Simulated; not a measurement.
# Pb6Yb2, PBE: a self-consistent calculation at fixed positions

Program: an electronic-structure code (development build), plane waves with its own PAW datasets. The cell matches entry 1523796 of the Crystallography Open Database, at 1.027 times its volume per atom.

## Input

Lengths are in Å, energies in eV and positions fractional. Keys for the starting density, mixing and convergence are left out.

```yaml
crystal:
  lattice:
    - [4.90181589, 4.90181589, 0.0]
    - [4.90181589, -4.90181589, 0.0]
    - [0.0, 0.0, 4.90181589]
  atoms:
    - { symbol: Pb, position: [0.25, 0.75, 0.5] }
    - { symbol: Pb, position: [0.75, 0.25, 0.5] }
    - { symbol: Pb, position: [0.25, 0.25, 0.5] }
    - { symbol: Pb, position: [0.75, 0.75, 0.5] }
    - { symbol: Pb, position: [0.0, 0.5, 0.0] }
    - { symbol: Pb, position: [0.5, 0.0, 0.0] }
    - { symbol: Yb, position: [0.0, 0.0, 0.0] }
    - { symbol: Yb, position: [0.5, 0.5, 0.0] }
kpoints:
  mp_grid: { grid: [3, 3, 4], shift: [0.5, 0.5, 0.5] }
magnetization:
  spin_polarized: true
scf:
  occupations: { method: fermi_dirac, width: 0.037 }
hamiltonian:
  pseudopotentials: { kind: paw }
  xc: pbe
basis:
  ecutwfc: 420
```

## Result

- Free energy: -99031.0697 eV per cell, -12378.8837 eV per atom (its zero depends on the PAW datasets)
- Energy extrapolated to zero smearing: -99031.0562 eV per cell
- Valence electrons: 132
- k-points at the start of the run: 6
- Spin: collinear, with every site's spin moment under 0.01 μB

Electrons near each atom are the smooth valence density's integral over a sphere (radii in Å: Pb 1.40, Yb 1.40). The spheres may overlap, only waves up to 11 Å⁻¹ are summed, and the values aren't ionic charges.

| Atom | Electrons |
|---|---|
| Pb 1 | 12.03 |
| Pb 2 | 12.03 |
| Pb 3 | 12.03 |
| Pb 4 | 12.03 |
| Pb 5 | 12.02 |
| Pb 6 | 12.02 |
| Yb 7 | 21.99 |
| Yb 8 | 21.99 |

Long-wave Fourier components of the smooth valence density, as its integral over the cell times exp(-iG·r), in electrons:

| h k l | d, Å | Re | Im |
|---|---|---|---|
| 0 0 1 | 4.902 | 19.0 | 0.00 |
| 1 1 0 | 4.902 | 19.0 | 0.00 |
| 1 -1 0 | 4.902 | 19.0 | 0.00 |
| 0 2 0 | 3.466 | 18.2 | 0.00 |
| 1 1 1 | 3.466 | 18.2 | 0.00 |
| 1 1 -1 | 3.466 | 18.2 | 0.00 |
| 1 -1 1 | 3.466 | 18.2 | 0.00 |
| 1 -1 -1 | 3.466 | 18.2 | 0.00 |
| 2 0 0 | 3.466 | 18.2 | 0.00 |
| 0 2 1 | 2.830 | 73.7 | 0.00 |
| 0 2 -1 | 2.830 | 73.7 | 0.00 |
| 2 0 1 | 2.830 | 73.7 | 0.00 |
| 2 0 -1 | 2.830 | 73.7 | 0.00 |
| 0 0 2 | 2.451 | 63.7 | 0.00 |

This state isn't known to be the ground state.
